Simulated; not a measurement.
# Ag3Rh3Ge3, a composed functional: a self-consistent calculation at fixed positions

Program: an electronic-structure code (development build), plane waves with its own PAW datasets. The cell is a known structure type with other elements put in, at an estimated volume. It was generated, and needn't be a real material.

## Input

Lengths are in Å, energies in eV and positions fractional. Keys for the starting density, mixing and convergence are left out.

```yaml
crystal:
  lattice:
    - [3.2852248, 5.69017331, 0.0]
    - [-3.2852248, 5.69017331, 0.0]
    - [0.0, 0.0, 3.88149039]
  atoms:
    - { symbol: Ag, position: [0.0, 0.0, 0.0] }
    - { symbol: Ag, position: [0.3333, 0.3334, 0.5] }
    - { symbol: Ag, position: [0.6667, 0.6666, 0.5] }
    - { symbol: Rh, position: [0.5856, 0.4144, 0.0] }
    - { symbol: Rh, position: [0.4144, 0.0, 0.0] }
    - { symbol: Rh, position: [0.0, 0.5856, 0.0] }
    - { symbol: Ge, position: [0.2428, 0.7572, 0.5] }
    - { symbol: Ge, position: [0.7572, 0.0, 0.5] }
    - { symbol: Ge, position: [0.0, 0.2428, 0.5] }
kpoints:
  mp_grid: { grid: [3, 3, 5], shift: [0.0, 0.0, 0.0] }
magnetization:
  spin_polarized: false
scf:
  occupations: { method: cold, width: 0.01 }
  lower_state_search: "off"
hamiltonian:
  pseudopotentials: { kind: paw }
  xc:
    exchange: { pbe: { weight: 1.0, kappa: 1.058, mu: 0.1647 } }
    correlation: pbe
basis:
  ecutwfc: 420
```

## Result

- Free energy: -54547.1501 eV per cell, -6060.7945 eV per atom (its zero depends on the PAW datasets)
- Energy extrapolated to zero smearing: -54547.1500 eV per cell
- Valence electrons: 150
- k-points at the start of the run: 12
- Spin: not polarised

Electrons near each atom are the smooth valence density's integral over a sphere (radii in Å: Ag 1.40, Rh 1.40, Ge 1.40). The spheres may overlap, only waves up to 11 Å⁻¹ are summed, and the values aren't ionic charges.

| Atom | Electrons |
|---|---|
| Ag 1 | 18.70 |
| Ag 2 | 18.36 |
| Ag 3 | 18.36 |
| Rh 4 | 16.06 |
| Rh 5 | 16.06 |
| Rh 6 | 16.06 |
| Ge 7 | 13.06 |
| Ge 8 | 13.06 |
| Ge 9 | 13.06 |

Long-wave Fourier components of the smooth valence density, as its integral over the cell times exp(-iG·r), in electrons:

| h k l | d, Å | Re | Im |
|---|---|---|---|
| 0 1 0 | 5.690 | 2.73 | 0.00 |
| 1 0 0 | 5.690 | 2.75 | 0.00 |
| 1 1 0 | 5.690 | 2.75 | 0.00 |
| 0 0 1 | 3.881 | -9.05 | 0.00 |
| 1 -1 0 | 3.285 | 16.7 | -2.68 |
| 1 2 0 | 3.285 | 16.7 | -2.68 |
| 2 1 0 | 3.285 | 16.7 | 2.68 |
| 0 1 1 | 3.207 | 7.36 | 0.00 |
| 0 1 -1 | 3.207 | 7.36 | 0.00 |
| 1 0 1 | 3.207 | 7.35 | 0.00 |
| 1 0 -1 | 3.207 | 7.35 | 0.00 |
| 1 1 1 | 3.207 | 7.35 | 0.00 |
| 1 1 -1 | 3.207 | 7.35 | 0.00 |
| 0 2 0 | 2.845 | 10.7 | 0.00 |

This state isn't known to be the ground state.
